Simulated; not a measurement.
# Tm4Pb2Pd4, PBE: a self-consistent calculation at fixed positions

Program: an electronic-structure code (development build), plane waves with its own PAW datasets. The cell is strained, with displaced atoms. It was generated, and needn't be a real material.

## Input

Lengths are in Å, energies in eV and positions fractional. Keys for the starting density, mixing and convergence are left out.

```yaml
crystal:
  lattice:
    - [7.745955, -0.002904, 0.089545]
    - [-0.002904, 7.720864, -0.01295]
    - [0.041738, -0.006036, 3.455947]
  atoms:
    - { symbol: Tm, position: [0.176128, 0.672857, 0.471723] }
    - { symbol: Tm, position: [0.314741, 0.166325, 0.471679] }
    - { symbol: Tm, position: [0.828262, 0.313269, 0.522391] }
    - { symbol: Tm, position: [0.670921, 0.834899, 0.523249] }
    - { symbol: Pb, position: [0.994552, 0.008555, 0.984387] }
    - { symbol: Pb, position: [0.519241, 0.519549, 0.989104] }
    - { symbol: Pd, position: [0.380116, 0.885861, 0.011518] }
    - { symbol: Pd, position: [0.135711, 0.365503, 0.996033] }
    - { symbol: Pd, position: [0.630174, 0.136478, 0.963023] }
    - { symbol: Pd, position: [0.868419, 0.622345, 0.018748] }
kpoints:
  mp_grid: { grid: [3, 3, 5], shift: [0.0, 0.5, 0.0] }
magnetization:
  spin_polarized: false
scf:
  occupations: { method: fermi_dirac }
  lower_state_search: "off"
hamiltonian:
  pseudopotentials: { kind: paw }
  xc: pbe
basis:
  ecutwfc: 420
```

## Result

- Free energy: -103356.0381 eV per cell, -10335.6038 eV per atom (its zero depends on the PAW datasets)
- Energy extrapolated to zero smearing: -103355.2847 eV per cell
- Valence electrons: 192
- k-points at the start of the run: 23
- Spin: not polarised

Electrons near each atom are the smooth valence density's integral over a sphere (radii in Å: Tm 1.40, Pb 1.40, Pd 1.40). The spheres may overlap, only waves up to 11 Å⁻¹ are summed, and the values aren't ionic charges.

| Atom | Electrons |
|---|---|
| Tm 1 | 20.95 |
| Tm 2 | 21.05 |
| Tm 3 | 21.07 |
| Tm 4 | 21.03 |
| Pb 5 | 12.17 |
| Pb 6 | 12.14 |
| Pd 7 | 17.45 |
| Pd 8 | 17.42 |
| Pd 9 | 17.47 |
| Pd 10 | 17.37 |

Long-wave Fourier components of the smooth valence density, as its integral over the cell times exp(-iG·r), in electrons:

| h k l | d, Å | Re | Im |
|---|---|---|---|
| 1 0 0 | 7.744 | -0.20 | 1.31 |
| 0 1 0 | 7.721 | 3.87 | -2.57 |
| 1 -1 0 | 5.470 | -24.2 | 3.10 |
| 1 1 0 | 5.466 | -24.7 | -4.69 |
| 2 0 0 | 3.872 | -27.3 | -2.93 |
| 0 2 0 | 3.860 | -23.1 | -5.19 |
| 2 -1 0 | 3.462 | -11.5 | -1.15 |
| 2 1 0 | 3.460 | 11.7 | 7.06 |
| 1 -2 0 | 3.456 | 9.21 | 0.38 |
| 0 0 1 | 3.455 | 1.25 | 1.13 |
| 1 2 0 | 3.454 | -15.5 | -2.73 |
| 1 0 1 | 3.183 | -12.3 | -0.05 |
| 0 1 -1 | 3.158 | -6.37 | -2.91 |
| 0 1 1 | 3.150 | 1.67 | 1.99 |

This state isn't known to be the ground state.
